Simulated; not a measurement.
# Hf4Re8, RPBE: a self-consistent calculation at fixed positions

Program: an electronic-structure code (development build), plane waves with its own PAW datasets. The cell is a known structure type with other elements put in, then strained and with its atoms displaced. It was generated, and needn't be a real material.

## Input

Lengths are in Å, energies in eV and positions fractional. Keys for the starting density, mixing and convergence are left out.

```yaml
crystal:
  lattice:
    - [5.281254, 0.007794, -0.041716]
    - [-2.633877, 4.546697, -0.001006]
    - [-0.068136, -0.041236, 8.620493]
  atoms:
    - { symbol: Hf, position: [0.322903, 0.662535, 0.063286] }
    - { symbol: Hf, position: [0.672368, 0.337563, 0.558503] }
    - { symbol: Hf, position: [0.333973, 0.675631, 0.435003] }
    - { symbol: Hf, position: [0.67748, 0.353992, 0.939432] }
    - { symbol: Re, position: [0.84018, 0.673113, 0.23423] }
    - { symbol: Re, position: [0.165715, 0.869038, 0.757536] }
    - { symbol: Re, position: [0.354307, 0.157775, 0.264317] }
    - { symbol: Re, position: [0.169157, 0.332749, 0.751645] }
    - { symbol: Re, position: [0.837901, 0.168553, 0.256095] }
    - { symbol: Re, position: [0.661591, 0.831922, 0.753323] }
    - { symbol: Re, position: [0.002693, 0.026408, 0.012433] }
    - { symbol: Re, position: [0.982849, 0.998456, 0.502769] }
kpoints:
  mp_grid: { grid: [4, 4, 2], shift: [0.0, 0.0, 0.0] }
magnetization:
  spin_polarized: false
scf:
  occupations: { method: gaussian, width: 0.1948 }
  lower_state_search: "off"
hamiltonian:
  pseudopotentials: { kind: paw }
  xc: rpbe
basis:
  ecutwfc: 420
```

## Result

- Free energy: -149986.6977 eV per cell, -12498.8915 eV per atom (its zero depends on the PAW datasets)
- Energy extrapolated to zero smearing: -149986.6021 eV per cell
- Valence electrons: 224
- k-points at the start of the run: 20
- Spin: not polarised

Electrons near each atom are the smooth valence density's integral over a sphere (radii in Å: Hf 1.40, Re 1.40). The spheres may overlap, only waves up to 11 Å⁻¹ are summed, and the values aren't ionic charges.

| Atom | Electrons |
|---|---|
| Hf 1 | 23.97 |
| Hf 2 | 23.95 |
| Hf 3 | 23.95 |
| Hf 4 | 23.96 |
| Re 5 | 13.99 |
| Re 6 | 13.98 |
| Re 7 | 13.95 |
| Re 8 | 13.99 |
| Re 9 | 14.05 |
| Re 10 | 13.91 |
| Re 11 | 14.02 |
| Re 12 | 13.96 |

Long-wave Fourier components of the smooth valence density, as its integral over the cell times exp(-iG·r), in electrons:

| h k l | d, Å | Re | Im |
|---|---|---|---|
| 0 0 1 | 8.619 | 0.63 | -2.04 |
| 1 0 0 | 4.573 | -6.52 | 1.67 |
| 1 -1 0 | 4.562 | -8.93 | -0.57 |
| 0 1 0 | 4.550 | -8.17 | -0.66 |
| 0 0 2 | 4.310 | 15.9 | 1.00 |
| 1 0 -1 | 4.071 | 11.3 | -1.17 |
| 1 -1 -1 | 4.047 | -6.85 | -5.23 |
| 0 1 -1 | 4.040 | -13.6 | 1.42 |
| 1 -1 1 | 4.017 | 10.3 | 4.45 |
| 1 0 1 | 4.009 | -5.61 | -0.58 |
| 0 1 1 | 4.008 | 5.61 | 0.99 |
| 1 0 -2 | 3.166 | -16.4 | 5.89 |
| 1 -1 -2 | 3.147 | -18.3 | 3.09 |
| 0 1 -2 | 3.144 | -21.8 | -1.06 |

This state isn't known to be the ground state.
